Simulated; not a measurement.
# Sr4Zn4As6, PBE: a self-consistent calculation at fixed positions

Program: an electronic-structure code (development build), plane waves with its own PAW datasets. The cell is strained, with displaced atoms. It was generated, and needn't be a real material.

## Input

Lengths are in Å, energies in eV and positions fractional. Keys for the starting density, mixing and convergence are left out.

```yaml
crystal:
  lattice:
    - [0.022541, 4.2607, 0.024527]
    - [8.03721, -2.087613, -0.043077]
    - [-0.978118, 2.069609, -9.498908]
  atoms:
    - { symbol: Sr, position: [0.253885, 0.839532, 0.353928] }
    - { symbol: Sr, position: [0.750926, 0.129455, 0.643789] }
    - { symbol: Sr, position: [0.415521, 0.718137, 0.930664] }
    - { symbol: Sr, position: [0.62867, 0.27148, 0.067211] }
    - { symbol: Zn, position: [0.04464, 0.7445, 0.670762] }
    - { symbol: Zn, position: [0.982208, 0.228129, 0.321733] }
    - { symbol: Zn, position: [0.454197, 0.487204, 0.652321] }
    - { symbol: Zn, position: [0.555429, 0.502033, 0.349211] }
    - { symbol: As, position: [0.068132, 0.002523, 0.892857] }
    - { symbol: As, position: [0.922573, 0.94994, 0.134319] }
    - { symbol: As, position: [0.146662, 0.510587, 0.191789] }
    - { symbol: As, position: [0.883384, 0.51514, 0.796571] }
    - { symbol: As, position: [0.413777, 0.217404, 0.460381] }
    - { symbol: As, position: [0.634793, 0.744997, 0.5285] }
kpoints:
  mp_grid: { grid: [5, 3, 2], shift: [0.0, 0.0, 0.5] }
magnetization:
  spin_polarized: false
scf:
  occupations: { method: fermi_dirac }
  lower_state_search: "off"
hamiltonian:
  pseudopotentials: { kind: paw }
  xc: pbe
basis:
  ecutwfc: 420
```

## Result

- Free energy: -56599.0962 eV per cell, -4042.7926 eV per atom (its zero depends on the PAW datasets)
- Energy extrapolated to zero smearing: -56599.0624 eV per cell
- Valence electrons: 178
- k-points at the start of the run: 15
- Spin: not polarised

Electrons near each atom are the smooth valence density's integral over a sphere (radii in Å: Sr 1.40, Zn 1.40, As 1.40). The spheres may overlap, only waves up to 11 Å⁻¹ are summed, and the values aren't ionic charges.

| Atom | Electrons |
|---|---|
| Sr 1 | 8.18 |
| Sr 2 | 8.11 |
| Sr 3 | 8.13 |
| Sr 4 | 8.06 |
| Zn 5 | 11.45 |
| Zn 6 | 11.28 |
| Zn 7 | 11.34 |
| Zn 8 | 11.31 |
| As 9 | 14.10 |
| As 10 | 14.09 |
| As 11 | 14.19 |
| As 12 | 14.34 |
| As 13 | 14.28 |
| As 14 | 14.36 |

Long-wave Fourier components of the smooth valence density, as its integral over the cell times exp(-iG·r), in electrons:

| h k l | d, Å | Re | Im |
|---|---|---|---|
| 0 0 1 | 9.514 | -16.4 | -2.59 |
| 0 1 0 | 8.008 | -11.9 | 7.03 |
| 0 1 -1 | 6.451 | 29.7 | 5.40 |
| 0 1 1 | 5.847 | -5.76 | -1.10 |
| 0 0 2 | 4.757 | -8.68 | -0.43 |
| 0 1 -2 | 4.281 | 15.5 | -3.83 |
| 1 0 0 | 4.064 | 10.1 | 2.13 |
| 1 -1 1 | 4.027 | 8.93 | 0.08 |
| 0 2 0 | 4.004 | 7.76 | -5.99 |
| 1 -1 0 | 4.003 | 19.8 | -4.71 |
| 1 0 1 | 4.003 | 20.7 | -1.74 |
| 0 1 2 | 3.922 | 33.6 | 2.34 |
| 0 2 -1 | 3.829 | 21.3 | 6.04 |
| 0 2 1 | 3.566 | 44.3 | 10.9 |

This state isn't known to be the ground state.
